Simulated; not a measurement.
# Co2Sn2Ti2, PBE: a self-consistent calculation at fixed positions

Program: an electronic-structure code (development build), plane waves with its own PAW datasets. The cell is disordered. It was generated, and needn't be a real material.

## Input

Lengths are in Å, energies in eV and positions fractional. Keys for the starting density, mixing and convergence are left out.

```yaml
crystal:
  lattice:
    - [5.096411, 0.167434, 0.011001]
    - [0.288613, 5.235794, 0.804587]
    - [-0.519966, 0.629713, 5.277876]
  atoms:
    - { symbol: Co, position: [0.123124, 0.026405, 0.497541] }
    - { symbol: Co, position: [0.255391, 0.097723, 0.017621] }
    - { symbol: Sn, position: [0.6776, 0.085159, 0.733377] }
    - { symbol: Sn, position: [0.568426, 0.480621, 0.970744] }
    - { symbol: Ti, position: [0.05792, 0.628514, 0.0042] }
    - { symbol: Ti, position: [0.726418, 0.665653, 0.444317] }
kpoints:
  mp_grid: { grid: [4, 4, 4], shift: [0.5, 0.5, 0.5] }
magnetization:
  spin_polarized: false
scf:
  occupations: { method: fermi_dirac }
  lower_state_search: "off"
hamiltonian:
  pseudopotentials: { kind: paw }
  xc: pbe
basis:
  ecutwfc: 420
```

## Result

- Free energy: -27295.5797 eV per cell, -4549.2633 eV per atom (its zero depends on the PAW datasets)
- Energy extrapolated to zero smearing: -27295.3855 eV per cell
- Valence electrons: 86
- k-points at the start of the run: 32
- Spin: not polarised

Electrons near each atom are the smooth valence density's integral over a sphere (radii in Å: Co 1.39, Sn 1.40, Ti 1.40). The spheres may overlap, only waves up to 11 Å⁻¹ are summed, and the values aren't ionic charges.

| Atom | Electrons |
|---|---|
| Co 1 | 16.12 |
| Co 2 | 16.30 |
| Sn 3 | 12.27 |
| Sn 4 | 12.43 |
| Ti 5 | 10.70 |
| Ti 6 | 10.51 |

Long-wave Fourier components of the smooth valence density, as its integral over the cell times exp(-iG·r), in electrons:

| h k l | d, Å | Re | Im |
|---|---|---|---|
| 0 0 1 | 5.119 | 10.5 | 7.77 |
| 0 1 0 | 5.087 | 14.2 | -2.83 |
| 1 0 0 | 5.044 | 2.90 | -4.80 |
| 0 1 1 | 4.226 | -8.21 | -0.21 |
| 1 0 -1 | 3.827 | -1.29 | -6.22 |
| 1 1 0 | 3.808 | -0.08 | -13.1 |
| 1 0 1 | 3.397 | -16.8 | -16.5 |
| 1 -1 0 | 3.391 | 18.6 | -25.0 |
| 1 -1 -1 | 3.243 | -2.80 | 0.01 |
| 1 1 1 | 3.236 | -15.8 | 13.2 |
| 0 1 -1 | 3.201 | -19.1 | -12.3 |
| 1 1 -1 | 2.902 | 4.96 | 2.90 |
| 0 1 2 | 2.585 | -3.86 | -4.16 |
| 0 2 1 | 2.573 | 4.49 | -0.85 |

This state isn't known to be the ground state.
